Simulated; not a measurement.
# Zr4Mn7, r2SCAN: a self-consistent calculation at fixed positions

Program: an electronic-structure code (development build), plane waves with its own PAW datasets. The cell is a crystal's, with a point defect. It was generated, and needn't be a real material.

## Input

Lengths are in Å, energies in eV and positions fractional. Keys for the starting density, mixing and convergence are left out.

```yaml
crystal:
  lattice:
    - [4.659114, 0.149445, -0.021377]
    - [-2.200134, 4.066772, -0.040536]
    - [-0.035149, -0.097256, 7.897459]
  atoms:
    - { symbol: Zr, position: [0.338975, 0.665889, 0.059487] }
    - { symbol: Zr, position: [0.660031, 0.342973, 0.566701] }
    - { symbol: Zr, position: [0.340353, 0.678023, 0.448244] }
    - { symbol: Zr, position: [0.677488, 0.327706, 0.932836] }
    - { symbol: Mn, position: [0.831171, 0.675654, 0.243853] }
    - { symbol: Mn, position: [0.184206, 0.845202, 0.765324] }
    - { symbol: Mn, position: [0.330529, 0.181484, 0.251783] }
    - { symbol: Mn, position: [0.154047, 0.323473, 0.75823] }
    - { symbol: Mn, position: [0.652466, 0.826933, 0.760495] }
    - { symbol: Mn, position: [0.997872, 0.982494, 0.983362] }
    - { symbol: Mn, position: [0.00338, 0.000819, 0.497629] }
kpoints:
  mp_grid: { grid: [4, 4, 3], shift: [0.0, 0.5, 0.5] }
magnetization:
  spin_polarized: false
scf:
  occupations: { method: fermi_dirac }
  lower_state_search: "off"
hamiltonian:
  pseudopotentials: { kind: paw }
  xc: r2scan
basis:
  ecutwfc: 500
```

## Result

- Free energy: -44102.7958 eV per cell, -4009.3451 eV per atom (its zero depends on the PAW datasets)
- Energy extrapolated to zero smearing: -44102.5781 eV per cell
- Valence electrons: 153
- k-points at the start of the run: 24
- Spin: not polarised

Electrons near each atom are the smooth valence density's integral over a sphere (radii in Å: Zr 1.40, Mn 1.40). The spheres may overlap, only waves up to 11 Å⁻¹ are summed, and the values aren't ionic charges.

| Atom | Electrons |
|---|---|
| Zr 1 | 10.45 |
| Zr 2 | 10.41 |
| Zr 3 | 10.39 |
| Zr 4 | 10.53 |
| Mn 5 | 14.95 |
| Mn 6 | 15.65 |
| Mn 7 | 14.93 |
| Mn 8 | 15.48 |
| Mn 9 | 15.53 |
| Mn 10 | 15.51 |
| Mn 11 | 15.13 |

Long-wave Fourier components of the smooth valence density, as its integral over the cell times exp(-iG·r), in electrons:

| h k l | d, Å | Re | Im |
|---|---|---|---|
| 0 0 1 | 7.896 | 3.15 | 16.7 |
| 1 0 0 | 4.168 | 12.9 | -11.0 |
| 0 1 0 | 4.134 | 15.3 | 11.4 |
| 1 -1 0 | 3.949 | 27.4 | -9.88 |
| 0 0 2 | 3.948 | -13.7 | 6.80 |
| 1 0 -1 | 3.716 | 0.17 | -4.89 |
| 0 1 -1 | 3.700 | 0.70 | -5.23 |
| 1 0 1 | 3.657 | 2.55 | 5.74 |
| 0 1 1 | 3.627 | 0.16 | 9.67 |
| 1 -1 1 | 3.539 | -20.5 | -8.10 |
| 1 -1 -1 | 3.525 | 19.3 | 7.84 |
| 1 0 -2 | 2.894 | 6.08 | 5.23 |
| 0 1 -2 | 2.890 | 7.38 | -10.6 |
| 1 0 2 | 2.839 | 9.65 | 11.4 |

This state isn't known to be the ground state.
